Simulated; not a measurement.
# S4Ta2, r2SCAN: a self-consistent calculation at fixed positions

Program: an electronic-structure code (development build), plane waves with its own PAW datasets. The cell is a known structure type with other elements put in, at an estimated volume. It was generated, and needn't be a real material.

## Input

Lengths are in Å, energies in eV and positions fractional. Keys for the starting density, mixing and convergence are left out.

```yaml
crystal:
  lattice:
    - [0.0, 0.0, 5.518952]
    - [4.744092, -2.76544, 2.759476]
    - [4.744092, 2.76544, -2.759476]
  atoms:
    - { symbol: S, position: [0.2088, 0.9094, 0.327] }
    - { symbol: S, position: [0.7912, 0.0906, 0.673] }
    - { symbol: S, position: [0.2912, 0.327, 0.9094] }
    - { symbol: S, position: [0.7088, 0.673, 0.0906] }
    - { symbol: Ta, position: [0.25, 0.0, 0.0] }
    - { symbol: Ta, position: [0.75, 0.0, 0.0] }
kpoints:
  mp_grid: { grid: [5, 4, 4], shift: [0.5, 0.0, 0.0] }
magnetization:
  spin_polarized: false
scf:
  occupations: { method: fermi_dirac }
  lower_state_search: "off"
hamiltonian:
  pseudopotentials: { kind: paw }
  xc: r2scan
basis:
  ecutwfc: 500
```

## Result

- Free energy: -23512.3316 eV per cell, -3918.7219 eV per atom (its zero depends on the PAW datasets)
- Energy extrapolated to zero smearing: -23512.2547 eV per cell
- Valence electrons: 50
- k-points at the start of the run: 27
- Spin: not polarised

Electrons near each atom are the smooth valence density's integral over a sphere (radii in Å: S 1.32, Ta 1.40). The spheres may overlap, only waves up to 11 Å⁻¹ are summed, and the values aren't ionic charges.

| Atom | Electrons |
|---|---|
| S 1 | 5.92 |
| S 2 | 5.92 |
| S 3 | 5.92 |
| S 4 | 5.92 |
| Ta 5 | 12.45 |
| Ta 6 | 12.45 |

Long-wave Fourier components of the smooth valence density, as the integral over the cell of the density times exp(-iG·r), in electrons:

| h k l | d, Å | Re | Im |
|---|---|---|---|
| 0 0 1 | 4.778 | 22.6 | 0.00 |
| 0 1 0 | 4.778 | 22.6 | 0.00 |
| 0 1 1 | 4.744 | 20.8 | 0.00 |
| 1 0 -2 | 3.016 | -10.4 | 0.00 |
| 1 1 1 | 3.016 | -10.4 | 0.00 |
| 1 2 0 | 3.016 | 10.4 | 0.00 |
| 1 -1 -1 | 3.016 | 10.4 | 0.00 |
| 0 1 -1 | 2.765 | 4.44 | 0.00 |
| 2 1 -1 | 2.760 | -2.69 | 0.00 |
| 0 1 2 | 2.745 | 10.7 | 0.00 |
| 0 2 1 | 2.745 | 10.7 | 0.00 |
| 1 0 1 | 2.393 | -2.38 | 0.00 |
| 1 1 -2 | 2.393 | -2.38 | 0.00 |
| 1 2 -1 | 2.393 | 2.38 | 0.00 |

This state isn't known to be the ground state.
